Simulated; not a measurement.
# Th2O2Te2, BLYP: a self-consistent calculation at fixed positions

Program: an electronic-structure code (development build), plane waves with its own PAW datasets. The cell is disordered. It was generated, and needn't be a real material.

## Input

Lengths are in Å, energies in eV and positions fractional. Keys for the starting density, mixing and convergence are left out.

```yaml
crystal:
  lattice:
    - [6.049529, -0.389595, -0.546211]
    - [-0.684012, 5.25811, -0.531205]
    - [0.099645, 0.012757, 4.234503]
  atoms:
    - { symbol: Th, position: [0.060199, 0.138542, 0.556751] }
    - { symbol: Th, position: [0.751642, 0.642425, 0.942582] }
    - { symbol: O, position: [0.098095, 0.601978, 0.347147] }
    - { symbol: O, position: [0.562442, 0.146599, 0.927029] }
    - { symbol: Te, position: [0.493787, 0.919786, 0.438061] }
    - { symbol: Te, position: [0.257211, 0.696272, 0.886224] }
kpoints:
  mp_grid: { grid: [3, 4, 4], shift: [0.0, 0.5, 0.5] }
magnetization:
  spin_polarized: false
scf:
  occupations: { method: fermi_dirac }
  lower_state_search: "off"
hamiltonian:
  pseudopotentials: { kind: paw }
  xc: blyp
basis:
  ecutwfc: 420
```

## Result

- Free energy: -41661.5677 eV per cell, -6943.5946 eV per atom (its zero depends on the PAW datasets)
- Energy extrapolated to zero smearing: -41661.4752 eV per cell
- Valence electrons: 68
- k-points at the start of the run: 24
- Spin: not polarised

Electrons near each atom are the smooth valence density's integral over a sphere (radii in Å: Th 1.40, O 0.95, Te 1.40). The spheres may overlap, only waves up to 11 Å⁻¹ are summed, and the values aren't ionic charges.

| Atom | Electrons |
|---|---|
| Th 1 | 8.55 |
| Th 2 | 8.60 |
| O 3 | 5.62 |
| O 4 | 5.54 |
| Te 5 | 14.37 |
| Te 6 | 14.43 |

Long-wave Fourier components of the smooth valence density, as its integral over the cell times exp(-iG·r), in electrons:

| h k l | d, Å | Re | Im |
|---|---|---|---|
| 1 0 0 | 5.963 | -6.73 | -9.75 |
| 0 1 0 | 5.206 | 6.27 | 17.7 |
| 1 -1 0 | 4.352 | -20.6 | 6.05 |
| 0 0 1 | 4.199 | -0.19 | 5.87 |
| 1 1 0 | 3.598 | -4.14 | -1.10 |
| 1 0 -1 | 3.582 | -3.85 | 2.00 |
| 0 1 -1 | 3.467 | -11.6 | 6.12 |
| 1 0 1 | 3.301 | 1.54 | 1.84 |
| 0 1 1 | 3.100 | -11.0 | 2.42 |
| 1 -1 1 | 3.071 | 0.37 | -5.65 |
| 2 0 0 | 2.981 | 3.78 | -8.35 |
| 1 -1 -1 | 2.974 | -0.45 | -8.69 |
| 1 1 -1 | 2.928 | 10.1 | 0.18 |
| 2 -1 0 | 2.829 | 17.9 | 10.4 |

This state isn't known to be the ground state.
